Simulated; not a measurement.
# KBe4Hf6, r2SCAN: a self-consistent calculation at fixed positions

Program: an electronic-structure code (development build), plane waves with its own PAW datasets. The cell is a known structure type with other elements put in, at an estimated volume. It was generated, and needn't be a real material.

## Input

Lengths are in Å, energies in eV and positions fractional. Keys for the starting density, mixing and convergence are left out.

```yaml
crystal:
  lattice:
    - [4.420931, 0.0, 0.0]
    - [0.0, 4.420931, 0.0]
    - [0.0, 0.0, 8.817085]
  atoms:
    - { symbol: K, position: [0.0, 0.0, 0.0] }
    - { symbol: Be, position: [0.0, 0.5, 0.5] }
    - { symbol: Be, position: [0.5, 0.0, 0.5] }
    - { symbol: Be, position: [0.5, 0.5, 0.2418] }
    - { symbol: Be, position: [0.5, 0.5, 0.7582] }
    - { symbol: Hf, position: [0.5, 0.5, 0.0] }
    - { symbol: Hf, position: [0.5, 0.0, 0.247] }
    - { symbol: Hf, position: [0.0, 0.5, 0.247] }
    - { symbol: Hf, position: [0.5, 0.0, 0.753] }
    - { symbol: Hf, position: [0.0, 0.5, 0.753] }
    - { symbol: Hf, position: [0.0, 0.0, 0.5] }
kpoints:
  mp_grid: { grid: [4, 4, 2], shift: [0.5, 0.5, 0.5] }
magnetization:
  spin_polarized: false
scf:
  occupations: { method: fermi_dirac }
  lower_state_search: "off"
hamiltonian:
  pseudopotentials: { kind: paw }
  xc: r2scan
basis:
  ecutwfc: 500
```

## Result

- Free energy: -96296.5749 eV per cell, -8754.2341 eV per atom (its zero depends on the PAW datasets)
- Energy extrapolated to zero smearing: -96296.4355 eV per cell
- Valence electrons: 173
- k-points at the start of the run: 3
- Spin: not polarised

Electrons near each atom are the smooth valence density's integral over a sphere (radii in Å: K 1.40, Be 1.31, Hf 1.40). The spheres may overlap, only waves up to 11 Å⁻¹ are summed, and the values aren't ionic charges.

| Atom | Electrons |
|---|---|
| K 1 | 8.23 |
| Be 2 | 2.69 |
| Be 3 | 2.69 |
| Be 4 | 3.25 |
| Be 5 | 3.25 |
| Hf 6 | 24.40 |
| Hf 7 | 24.44 |
| Hf 8 | 24.44 |
| Hf 9 | 24.44 |
| Hf 10 | 24.44 |
| Hf 11 | 24.56 |

Long-wave Fourier components of the smooth valence density, as its integral over the cell times exp(-iG·r), in electrons:

| h k l | d, Å | Re | Im |
|---|---|---|---|
| 0 0 1 | 8.817 | 6.60 | 0.00 |
| 0 1 0 | 4.421 | 3.99 | 0.00 |
| 1 0 0 | 4.421 | 3.99 | 0.00 |
| 0 0 2 | 4.409 | -35.9 | 0.00 |
| 0 1 1 | 3.952 | -34.6 | 0.00 |
| 0 1 -1 | 3.952 | -34.6 | 0.00 |
| 1 0 1 | 3.952 | -34.6 | 0.00 |
| 1 0 -1 | 3.952 | -34.6 | 0.00 |
| 1 1 0 | 3.126 | -30.5 | 0.00 |
| 1 -1 0 | 3.126 | -30.5 | 0.00 |
| 0 1 2 | 3.122 | 6.80 | 0.00 |
| 0 1 -2 | 3.122 | 6.80 | 0.00 |
| 1 0 2 | 3.122 | 6.80 | 0.00 |
| 1 0 -2 | 3.122 | 6.80 | 0.00 |

This state isn't known to be the ground state.
